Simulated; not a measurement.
# Lu4S8Mg2, r2SCAN: a self-consistent calculation at fixed positions

Program: an electronic-structure code (development build), plane waves with its own PAW datasets. The cell is strained, with displaced atoms. It was generated, and needn't be a real material.

## Input

Lengths are in Å, energies in eV and positions fractional. Keys for the starting density, mixing and convergence are left out.

```yaml
crystal:
  lattice:
    - [-0.092453, 5.434833, 5.550724]
    - [5.408582, -0.19311, 5.651381]
    - [5.335712, 5.462619, -0.12024]
  atoms:
    - { symbol: Lu, position: [0.62064, 0.629673, 0.624107] }
    - { symbol: Lu, position: [0.134754, 0.634981, 0.615701] }
    - { symbol: Lu, position: [0.628523, 0.624363, 0.126493] }
    - { symbol: Lu, position: [0.626149, 0.115582, 0.636264] }
    - { symbol: S, position: [0.378358, 0.364915, 0.381519] }
    - { symbol: S, position: [0.377201, 0.878004, 0.871092] }
    - { symbol: S, position: [0.367152, 0.376493, 0.892156] }
    - { symbol: S, position: [0.887214, 0.368319, 0.877167] }
    - { symbol: S, position: [0.865197, 0.386211, 0.362657] }
    - { symbol: S, position: [0.887183, 0.876988, 0.881821] }
    - { symbol: S, position: [0.368905, 0.872713, 0.377433] }
    - { symbol: S, position: [0.862141, 0.881699, 0.361386] }
    - { symbol: Mg, position: [0.007791, 0.005626, 0.006833] }
    - { symbol: Mg, position: [0.251103, 0.257699, 0.252818] }
kpoints:
  mp_grid: { grid: [3, 3, 3], shift: [0.5, 0.5, 0.5] }
magnetization:
  spin_polarized: false
scf:
  occupations: { method: fermi_dirac }
  lower_state_search: "off"
hamiltonian:
  pseudopotentials: { kind: paw }
  xc: r2scan
basis:
  ecutwfc: 500
```

## Result

- Free energy: -70102.4650 eV per cell, -5007.3189 eV per atom (its zero depends on the PAW datasets)
- Energy extrapolated to zero smearing: -70102.4650 eV per cell
- Valence electrons: 168
- k-points at the start of the run: 14
- Spin: not polarised

Electrons near each atom are the smooth valence density's integral over a sphere (radii in Å: Lu 1.40, S 1.32, Mg 1.40). The spheres may overlap, only waves up to 11 Å⁻¹ are summed, and the values aren't ionic charges.

| Atom | Electrons |
|---|---|
| Lu 1 | 22.71 |
| Lu 2 | 22.70 |
| Lu 3 | 22.73 |
| Lu 4 | 22.68 |
| S 5 | 5.45 |
| S 6 | 5.45 |
| S 7 | 5.40 |
| S 8 | 5.39 |
| S 9 | 5.44 |
| S 10 | 5.41 |
| S 11 | 5.44 |
| S 12 | 5.42 |
| Mg 13 | 9.27 |
| Mg 14 | 9.17 |

Long-wave Fourier components of the smooth valence density, as its integral over the cell times exp(-iG·r), in electrons:

| h k l | d, Å | Re | Im |
|---|---|---|---|
| 0 1 0 | 6.535 | -20.7 | 24.6 |
| 0 0 1 | 6.418 | -22.0 | 21.4 |
| 1 0 0 | 6.385 | -23.6 | 21.2 |
| 1 1 1 | 6.240 | -23.2 | -21.4 |
| 1 1 0 | 5.658 | 0.85 | -0.43 |
| 1 0 1 | 5.540 | 2.24 | -0.42 |
| 0 1 1 | 5.417 | -0.36 | -0.06 |
| 0 1 -1 | 4.039 | 15.6 | -6.58 |
| 1 -1 0 | 3.933 | 15.5 | 2.06 |
| 1 0 -1 | 3.921 | 15.6 | 3.81 |
| 1 2 1 | 3.904 | 15.2 | -5.45 |
| 2 1 1 | 3.882 | 15.4 | -0.62 |
| 1 1 2 | 3.816 | 15.2 | -2.19 |
| 1 2 0 | 3.434 | 31.9 | 36.8 |

This state isn't known to be the ground state.
